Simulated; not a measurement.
# OsTiAu, a composed functional: a self-consistent calculation at fixed positions

Program: an electronic-structure code (development build), plane waves with its own PAW datasets. The cell is a known structure type with other elements put in, then strained and with its atoms displaced. It was generated, and needn't be a real material.

## Input

Lengths are in Å, energies in eV and positions fractional. Keys for the starting density, mixing and convergence are left out.

```yaml
crystal:
  lattice:
    - [-0.001088, 2.992894, 2.98886]
    - [2.929514, 0.05709, 2.930683]
    - [3.014105, 3.019308, -0.027501]
  atoms:
    - { symbol: Os, position: [0.500815, 0.510173, 0.538337] }
    - { symbol: Ti, position: [0.964833, 0.962291, 0.992745] }
    - { symbol: Au, position: [0.242696, 0.227973, 0.242905] }
kpoints:
  mp_grid: { grid: [5, 5, 5], shift: [0.0, 0.0, 0.0] }
magnetization:
  spin_polarized: false
scf:
  occupations: { method: tetrahedron }
  lower_state_search: "off"
hamiltonian:
  pseudopotentials: { kind: paw }
  xc: { exchange: r2scan, correlation: pbe }
basis:
  ecutwfc: 500
```

## Result

- Free energy: -27058.6960 eV per cell, -9019.5653 eV per atom (its zero depends on the PAW datasets)
- Valence electrons: 47
- k-points at the start of the run: 63
- Spin: not polarised

Electrons near each atom are the smooth valence density's integral over a sphere (radii in Å: Os 1.40, Ti 1.40, Au 1.40). The spheres may overlap, only waves up to 11 Å⁻¹ are summed, and the values aren't ionic charges.

| Atom | Electrons |
|---|---|
| Os 1 | 15.03 |
| Ti 2 | 11.07 |
| Au 3 | 18.56 |

Long-wave Fourier components of the smooth valence density, as its integral over the cell times exp(-iG·r), in electrons:

| h k l | d, Å | Re | Im |
|---|---|---|---|
| 0 0 1 | 3.487 | -1.50 | -10.2 |
| 1 0 0 | 3.447 | -1.95 | -11.1 |
| 1 1 1 | 3.445 | -5.77 | 19.8 |
| 0 1 0 | 3.358 | -0.72 | -10.1 |
| 1 0 1 | 2.977 | 4.10 | -1.39 |
| 1 1 0 | 2.973 | 4.01 | 0.41 |
| 0 1 1 | 2.970 | 4.07 | -2.85 |
| 1 1 2 | 2.133 | 16.8 | 1.83 |
| 1 0 -1 | 2.132 | 18.4 | 2.24 |
| 2 1 1 | 2.115 | 16.6 | 3.77 |
| 0 1 -1 | 2.092 | 18.0 | 2.64 |
| 1 -1 0 | 2.074 | 17.8 | -0.45 |
| 1 2 1 | 2.071 | 15.7 | 4.08 |
| 0 1 2 | 1.819 | -0.98 | 9.17 |

This state isn't known to be the ground state.
